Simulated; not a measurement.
# Pt4La2, a composed functional: a self-consistent calculation at fixed positions

Program: an electronic-structure code (development build), plane waves with its own PAW datasets. The cell matches entry 1523578 of the Crystallography Open Database, at 0.974 times its volume per atom.

## Input

Lengths are in Å, energies in eV and positions fractional. Keys for the starting density, mixing and convergence are left out.

```yaml
crystal:
  lattice:
    - [0.0, 3.85671152, 3.85671152]
    - [3.85671152, 0.0, 3.85671152]
    - [3.85671152, 3.85671152, 0.0]
  atoms:
    - { symbol: Pt, position: [0.625, 0.625, 0.625] }
    - { symbol: Pt, position: [0.125, 0.625, 0.625] }
    - { symbol: Pt, position: [0.625, 0.625, 0.125] }
    - { symbol: Pt, position: [0.625, 0.125, 0.625] }
    - { symbol: La, position: [0.0, 0.0, 0.0] }
    - { symbol: La, position: [0.25, 0.25, 0.25] }
kpoints:
  mp_grid: { grid: [4, 4, 4], shift: [0.0, 0.0, 0.0] }
magnetization:
  spin_polarized: false
scf:
  occupations: { method: fermi_dirac }
  lower_state_search: "off"
hamiltonian:
  pseudopotentials: { kind: paw }
  xc: { exchange: { b88: 0.77, rpbe: 0.23 }, correlation: pbe }
basis:
  ecutwfc: 420
```

## Result

- Free energy: -62777.5386 eV per cell, -10462.9231 eV per atom (its zero depends on the PAW datasets)
- Energy extrapolated to zero smearing: -62777.4737 eV per cell
- Valence electrons: 94
- k-points at the start of the run: 8
- Spin: not polarised

Electrons near each atom are the smooth valence density's integral over a sphere (radii in Å: Pt 1.40, La 1.40). The spheres may overlap, only waves up to 11 Å⁻¹ are summed, and the values aren't ionic charges.

| Atom | Electrons |
|---|---|
| Pt 1 | 17.14 |
| Pt 2 | 17.14 |
| Pt 3 | 17.14 |
| Pt 4 | 17.14 |
| La 5 | 8.35 |
| La 6 | 8.35 |

Long-wave Fourier components of the smooth valence density, as its integral over the cell times exp(-iG·r), in electrons:

| h k l | d, Å | Re | Im |
|---|---|---|---|
| 0 0 1 | 4.453 | -13.4 | 13.4 |
| 0 1 0 | 4.453 | -13.4 | 13.4 |
| 1 0 0 | 4.453 | -13.4 | 13.4 |
| 1 1 1 | 4.453 | -13.4 | -13.4 |
| 1 2 1 | 2.727 | 6.54 | 0.00 |
| 2 1 1 | 2.727 | 6.54 | 0.00 |
| 0 1 -1 | 2.727 | 6.54 | 0.00 |
| 1 0 -1 | 2.727 | 6.54 | 0.00 |
| 1 1 2 | 2.727 | 6.54 | 0.00 |
| 1 -1 0 | 2.727 | 6.54 | 0.00 |
| 0 1 2 | 2.326 | 13.8 | 13.8 |
| 0 2 1 | 2.326 | 13.8 | 13.8 |
| 1 0 2 | 2.326 | 13.8 | 13.8 |
| 1 1 -1 | 2.326 | 13.8 | -13.8 |

This state isn't known to be the ground state.
